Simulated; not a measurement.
# Pt8U4, r2SCAN: a self-consistent calculation at fixed positions

Program: an electronic-structure code (development build), plane waves with its own PAW datasets. The cell matches entry 2310212 of the Crystallography Open Database, at 1.007 times its volume per atom.

## Input

Lengths are in Å, energies in eV and positions fractional. Keys for the starting density, mixing and convergence are left out.

```yaml
crystal:
  lattice:
    - [-5.6131393, 0.0, 0.0]
    - [0.0, -9.70271221, 4.12966677]
    - [0.0, 4.85135611, 2.06483338]
  atoms:
    - { symbol: Pt, position: [0.75, 0.31, 0.38] }
    - { symbol: Pt, position: [0.75, 0.81, 0.38] }
    - { symbol: Pt, position: [0.25, 0.19, 0.62] }
    - { symbol: Pt, position: [0.25, 0.69, 0.62] }
    - { symbol: Pt, position: [0.0, 0.0, 0.0] }
    - { symbol: Pt, position: [0.0, 0.5, 0.0] }
    - { symbol: Pt, position: [0.5, 0.0, 0.0] }
    - { symbol: Pt, position: [0.5, 0.5, 0.0] }
    - { symbol: U, position: [0.75, 0.165, 0.67], spin: 6.37 }
    - { symbol: U, position: [0.75, 0.665, 0.67], spin: -6.37 }
    - { symbol: U, position: [0.25, 0.335, 0.33], spin: 6.37 }
    - { symbol: U, position: [0.25, 0.835, 0.33], spin: -6.37 }
kpoints:
  mp_grid: { grid: [3, 3, 5], shift: [0.0, 0.5, 0.5] }
magnetization:
  spin_polarized: true
scf:
  occupations: { method: fermi_dirac, width: 0.0218 }
  lower_state_search: "off"
hamiltonian:
  pseudopotentials: { kind: paw }
  xc: r2scan
basis:
  ecutwfc: 500
```

## Result

- Free energy: -156701.0085 eV per cell, -13058.4174 eV per atom (its zero depends on the PAW datasets)
- Valence electrons: 200
- Spin: collinear
- Total spin moment of the cell: about 0.0 μB

Electrons near each atom are the smooth valence density's integral over a sphere (radii in Å: Pt 1.40, U 1.40). The spheres may overlap, only waves up to 11 Å⁻¹ are summed, and the values aren't ionic charges. The spin moments are the program's own, from other spheres that don't overlap.

| Atom | Electrons | Spin moment, μB |
|---|---|---|
| Pt 1 | 17.35 | -0.04 |
| Pt 2 | 17.35 | 0.04 |
| Pt 3 | 17.35 | -0.04 |
| Pt 4 | 17.35 | 0.04 |
| Pt 5 | 17.19 | 0.00 |
| Pt 6 | 17.19 | 0.00 |
| Pt 7 | 17.19 | 0.00 |
| Pt 8 | 17.19 | 0.00 |
| U 9 | 10.99 | 1.84 |
| U 10 | 10.99 | -1.84 |
| U 11 | 10.99 | 1.84 |
| U 12 | 10.99 | -1.84 |

Long-wave Fourier components of the smooth valence density, as the integral over the cell of the density times exp(-iG·r), in electrons:

| h k l | d, Å | Re | Im |
|---|---|---|---|
| 0 2 -1 | 4.851 | 42.1 | 0.00 |
| 0 0 1 | 3.800 | -0.39 | 0.00 |
| 0 2 0 | 3.800 | -0.39 | 0.00 |
| 1 2 -1 | 3.670 | 26.4 | 0.00 |
| 1 -2 1 | 3.670 | -26.4 | 0.00 |
| 1 0 1 | 3.147 | 10.6 | 0.00 |
| 1 0 -1 | 3.147 | -10.6 | 0.00 |
| 1 2 0 | 3.147 | -10.6 | 0.00 |
| 1 -2 0 | 3.147 | 10.6 | 0.00 |
| 2 0 0 | 2.807 | -19.4 | 0.00 |
| 0 2 -2 | 2.546 | 75.6 | 0.00 |
| 0 4 -1 | 2.546 | 75.6 | 0.00 |
| 2 2 -1 | 2.429 | 40.1 | 0.00 |
| 2 -2 1 | 2.429 | 40.1 | 0.00 |

A later search on this cell and these settings reached a state 3.1 meV per atom lower, so the state above isn't the ground state. An open f shell has many self-consistent states, and a run often ends in a higher one.
